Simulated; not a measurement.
# Hg2Sm2Cs2Se6, PBE: a self-consistent calculation at fixed positions

Program: an electronic-structure code (development build), plane waves with its own PAW datasets. The cell is strained, with displaced atoms. It was generated, and needn't be a real material.

## Input

Lengths are in Å, energies in eV and positions fractional. Keys for the starting density, mixing and convergence are left out.

```yaml
crystal:
  lattice:
    - [4.31028, 0.029197, -0.007065]
    - [2.101198, -7.915921, 0.040005]
    - [0.018325, 0.061121, -11.081269]
  atoms:
    - { symbol: Hg, position: [0.414629, 0.100205, 0.754769] }
    - { symbol: Hg, position: [0.534394, 0.912068, 0.238594] }
    - { symbol: Sm, position: [0.02265, 0.003498, 0.987467] }
    - { symbol: Sm, position: [0.964063, 0.008403, 0.5032] }
    - { symbol: Cs, position: [0.720227, 0.512577, 0.753212] }
    - { symbol: Cs, position: [0.219129, 0.483149, 0.239321] }
    - { symbol: Se, position: [0.383451, 0.269482, 0.945365] }
    - { symbol: Se, position: [0.603627, 0.752789, 0.466972] }
    - { symbol: Se, position: [0.597532, 0.758667, 0.033286] }
    - { symbol: Se, position: [0.446578, 0.250143, 0.549359] }
    - { symbol: Se, position: [0.064543, 0.869466, 0.747391] }
    - { symbol: Se, position: [0.936292, 0.110178, 0.263168] }
kpoints:
  mp_grid: { grid: [4, 3, 2], shift: [0.0, 0.5, 0.5] }
magnetization:
  spin_polarized: false
scf:
  occupations: { method: fermi_dirac }
  lower_state_search: "off"
hamiltonian:
  pseudopotentials: { kind: paw }
  xc: pbe
basis:
  ecutwfc: 420
```

## Result

- Free energy: -88276.7709 eV per cell, -7356.3976 eV per atom (its zero depends on the PAW datasets)
- Energy extrapolated to zero smearing: -88275.9586 eV per cell
- Valence electrons: 186
- k-points at the start of the run: 12
- Spin: not polarised

Electrons near each atom are the smooth valence density's integral over a sphere (radii in Å: Hg 1.40, Sm 1.40, Cs 1.40, Se 1.40). The spheres may overlap, only waves up to 11 Å⁻¹ are summed, and the values aren't ionic charges.

| Atom | Electrons |
|---|---|
| Hg 1 | 18.68 |
| Hg 2 | 18.62 |
| Sm 3 | 13.64 |
| Sm 4 | 13.72 |
| Cs 5 | 6.70 |
| Cs 6 | 6.69 |
| Se 7 | 15.06 |
| Se 8 | 14.95 |
| Se 9 | 15.06 |
| Se 10 | 15.09 |
| Se 11 | 15.04 |
| Se 12 | 15.09 |

Long-wave Fourier components of the smooth valence density, as its integral over the cell times exp(-iG·r), in electrons:

| h k l | d, Å | Re | Im |
|---|---|---|---|
| 0 0 1 | 11.081 | 0.87 | 5.16 |
| 0 1 0 | 7.930 | 65.5 | -0.91 |
| 0 1 -1 | 6.482 | -15.4 | 3.06 |
| 0 1 1 | 6.415 | 12.7 | 0.01 |
| 0 0 2 | 5.540 | -0.48 | 2.11 |
| 0 1 -2 | 4.565 | -16.3 | 1.45 |
| 0 1 2 | 4.518 | -8.20 | 3.18 |
| 1 0 0 | 4.173 | -25.3 | -1.30 |
| 1 1 0 | 4.145 | -12.3 | 0.26 |
| 0 2 0 | 3.965 | -6.99 | 2.89 |
| 1 0 1 | 3.913 | 18.8 | -10.4 |
| 1 0 -1 | 3.898 | -19.2 | -7.32 |
| 1 1 1 | 3.882 | -22.8 | -3.98 |
| 1 1 -1 | 3.882 | 11.7 | -6.25 |

This state isn't known to be the ground state.
